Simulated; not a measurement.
# Pt2Br2, PBE: a self-consistent calculation at fixed positions

Program: an electronic-structure code (development build), plane waves with its own PAW datasets. The cell is a known structure type with other elements put in, then strained and with its atoms displaced. It was generated, and needn't be a real material.

## Input

Lengths are in Å, energies in eV and positions fractional. Keys for the starting density, mixing and convergence are left out.

```yaml
crystal:
  lattice:
    - [4.148444, 0.113555, 0.041449]
    - [1.916493, -5.509112, 0.053896]
    - [-0.043958, 0.025327, -4.350327]
  atoms:
    - { symbol: Pt, position: [0.406752, 0.232686, 0.747108] }
    - { symbol: Pt, position: [0.571835, 0.79119, 0.261505] }
    - { symbol: Br, position: [0.159281, 0.677062, 0.733705] }
    - { symbol: Br, position: [0.842407, 0.315779, 0.281199] }
kpoints:
  mp_grid: { grid: [5, 3, 4], shift: [0.5, 0.0, 0.0] }
magnetization:
  spin_polarized: false
scf:
  occupations: { method: fermi_dirac }
  lower_state_search: "off"
hamiltonian:
  pseudopotentials: { kind: paw }
  xc: pbe
basis:
  ecutwfc: 420
```

## Result

- Free energy: -30609.1005 eV per cell, -7652.2751 eV per atom (its zero depends on the PAW datasets)
- Energy extrapolated to zero smearing: -30609.0182 eV per cell
- Valence electrons: 50
- k-points at the start of the run: 31
- Spin: not polarised

Electrons near each atom are the smooth valence density's integral over a sphere (radii in Å: Pt 1.40, Br 1.40). The spheres may overlap, only waves up to 11 Å⁻¹ are summed, and the values aren't ionic charges.

| Atom | Electrons |
|---|---|
| Pt 1 | 16.61 |
| Pt 2 | 16.55 |
| Br 3 | 5.96 |
| Br 4 | 5.90 |

Long-wave Fourier components of the smooth valence density, as its integral over the cell times exp(-iG·r), in electrons:

| h k l | d, Å | Re | Im |
|---|---|---|---|
| 0 1 0 | 5.559 | 1.10 | -0.52 |
| 0 0 1 | 4.349 | -2.59 | 0.07 |
| 1 0 0 | 3.955 | -18.5 | -1.56 |
| 1 1 0 | 3.813 | -12.6 | 0.19 |
| 0 1 -1 | 3.447 | -17.4 | 1.63 |
| 0 1 1 | 3.405 | 17.6 | -2.27 |
| 1 0 -1 | 2.949 | -14.5 | -1.13 |
| 1 0 1 | 2.904 | 15.1 | 0.26 |
| 1 1 -1 | 2.901 | 20.5 | 0.56 |
| 1 -1 0 | 2.842 | 1.83 | 1.11 |
| 1 1 1 | 2.835 | -19.5 | 0.67 |
| 0 2 0 | 2.780 | -21.7 | 2.69 |
| 1 2 0 | 2.689 | 7.95 | -1.21 |
| 1 -1 -1 | 2.384 | -15.8 | -2.73 |

This state isn't known to be the ground state.
